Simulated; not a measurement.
# Zr2Br2, LDA: a self-consistent calculation at fixed positions

Program: an electronic-structure code (development build), plane waves with its own PAW datasets. The cell is disordered. It was generated, and needn't be a real material.

## Input

Lengths are in Å, energies in eV and positions fractional. Keys for the starting density, mixing and convergence are left out.

```yaml
crystal:
  lattice:
    - [5.055472, -0.087291, -0.497637]
    - [-0.123955, 5.506263, 0.442186]
    - [0.012995, 0.270708, 4.096408]
  atoms:
    - { symbol: Zr, position: [0.42903, 0.652926, 0.956997] }
    - { symbol: Zr, position: [0.95574, 0.054612, 0.035282] }
    - { symbol: Br, position: [0.404905, 0.180762, 0.58151] }
    - { symbol: Br, position: [0.98192, 0.472772, 0.461336] }
kpoints:
  mp_grid: { grid: [4, 4, 5], shift: [0.0, 0.0, 0.0] }
magnetization:
  spin_polarized: false
scf:
  occupations: { method: fermi_dirac, width: 0.1161 }
  lower_state_search: "off"
hamiltonian:
  pseudopotentials: { kind: paw }
  xc: lda
basis:
  ecutwfc: 420
```

## Result

- Free energy: -13540.9508 eV per cell, -3385.2377 eV per atom (its zero depends on the PAW datasets)
- Energy extrapolated to zero smearing: -13540.8281 eV per cell
- Valence electrons: 38
- k-points at the start of the run: 42
- Spin: not polarised

Electrons near each atom are the smooth valence density's integral over a sphere (radii in Å: Zr 1.40, Br 1.40). The spheres may overlap, only waves up to 11 Å⁻¹ are summed, and the values aren't ionic charges.

| Atom | Electrons |
|---|---|
| Zr 1 | 9.76 |
| Zr 2 | 9.78 |
| Br 3 | 6.06 |
| Br 4 | 6.06 |

Long-wave Fourier components of the smooth valence density, as its integral over the cell times exp(-iG·r), in electrons:

| h k l | d, Å | Re | Im |
|---|---|---|---|
| 0 1 0 | 5.463 | 0.52 | -1.09 |
| 1 0 0 | 5.054 | 1.40 | -3.65 |
| 0 0 1 | 4.045 | 7.32 | 1.45 |
| 1 -1 0 | 3.775 | 3.81 | 7.79 |
| 1 1 0 | 3.649 | 6.28 | -3.10 |
| 0 1 1 | 3.497 | 4.17 | 5.80 |
| 1 0 -1 | 3.307 | -2.43 | 5.26 |
| 0 1 -1 | 3.051 | 4.56 | 6.52 |
| 1 0 1 | 3.028 | 1.65 | -4.33 |
| 1 -1 -1 | 3.019 | 7.28 | 11.0 |
| 1 1 1 | 2.751 | 13.3 | -3.59 |
| 0 2 0 | 2.732 | 2.81 | -9.06 |
| 1 1 -1 | 2.670 | 13.1 | -2.81 |
| 1 -1 1 | 2.557 | 6.58 | 8.96 |

This state isn't known to be the ground state.
